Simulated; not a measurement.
# Sc2Fe2O6, PBE +U: a self-consistent calculation at fixed positions

Program: an electronic-structure code (development build), plane waves with its own PAW datasets. The cell is strained, with displaced atoms. It was generated, and needn't be a real material. It carries a charge of +2 e.

## Input

Lengths are in Å, energies in eV and positions fractional. Keys for the starting density, mixing and convergence are left out.

```yaml
crystal:
  lattice:
    - [2.529944, 4.376069, 0.008252]
    - [-2.518946, 4.36972, -0.002757]
    - [0.006175, -2.912424, 4.514799]
  atoms:
    - { symbol: Sc, position: [0.227554, 0.206739, 0.633726] }
    - { symbol: Sc, position: [0.697221, 0.723756, 0.115205] }
    - { symbol: Fe, position: [0.020049, 0.999615, 0.00981] }
    - { symbol: Fe, position: [0.519532, 0.483574, 0.494719] }
    - { symbol: O, position: [0.135668, 0.387485, 0.31246] }
    - { symbol: O, position: [0.820187, 0.109071, 0.326064] }
    - { symbol: O, position: [0.403875, 0.789009, 0.306944] }
    - { symbol: O, position: [0.266392, 0.916889, 0.809358] }
    - { symbol: O, position: [0.87906, 0.627505, 0.824427] }
    - { symbol: O, position: [0.637185, 0.316915, 0.848471] }
kpoints:
  mp_grid: { grid: [4, 4, 4], shift: [0.5, 0.5, 0.5] }
magnetization:
  spin_polarized: true
scf:
  occupations: { method: fermi_dirac }
hamiltonian:
  pseudopotentials: { kind: paw }
  xc: pbe
  hubbard:
    projectors: all-electron-ortho-atomic
    sites:
      - { species: Fe, l: d, u_eff: 6.83 }
      - { species: O, l: p, u_eff: 0.0 }
    v: [{ species: [Fe, O], l: [d, p], v: 0.65, r_cut: 2.145 }]
total_charge: 2
basis:
  ecutwfc: 420
```

## Result

- Free energy: -16661.4404 eV per cell, -1666.1440 eV per atom (its zero depends on the PAW datasets)
- Energy extrapolated to zero smearing: -16661.3969 eV per cell
- Valence electrons: 88
- k-points at the start of the run: 32
- Spin: collinear
- Total spin moment of the cell: about 8.0 μB

Electrons near each atom are the smooth valence density's integral over a sphere (radii in Å: Sc 1.40, Fe 1.40, O 0.95). The spheres may overlap, only waves up to 11 Å⁻¹ are summed, and the values aren't ionic charges. The spin moments are the program's own, from other spheres that don't overlap.

| Atom | Electrons | Spin moment, μB |
|---|---|---|
| Sc 1 | 10.14 | 0.02 |
| Sc 2 | 10.54 | 0.02 |
| Fe 3 | 16.13 | 3.46 |
| Fe 4 | 15.81 | 3.76 |
| O 5 | 5.67 | -0.06 |
| O 6 | 5.72 | -0.03 |
| O 7 | 5.70 | -0.03 |
| O 8 | 5.73 | -0.01 |
| O 9 | 5.71 | -0.05 |
| O 10 | 5.71 | -0.07 |

Long-wave Fourier components of the smooth valence density, as the integral over the cell of the density times exp(-iG·r), in electrons:

| h k l | d, Å | Re | Im |
|---|---|---|---|
| 0 0 1 | 4.517 | 1.75 | -1.19 |
| 1 0 0 | 4.171 | -0.23 | -0.16 |
| 1 1 -1 | 4.160 | -0.92 | -0.73 |
| 0 1 0 | 4.153 | 0.98 | -1.13 |
| 0 1 -1 | 3.676 | 13.2 | 12.1 |
| 1 1 0 | 3.676 | 14.3 | -12.9 |
| 1 0 -1 | 3.669 | 14.2 | 8.22 |
| 1 0 1 | 2.685 | 22.2 | 7.98 |
| 1 1 -2 | 2.676 | 23.1 | -10.1 |
| 0 1 1 | 2.673 | 22.5 | 9.72 |
| 2 1 -1 | 2.527 | 17.2 | -5.07 |
| 1 -1 0 | 2.524 | 22.3 | -3.68 |
| 1 2 -1 | 2.522 | 18.7 | -1.06 |
| 0 1 -2 | 2.306 | -2.16 | 1.33 |

This state isn't known to be the ground state.
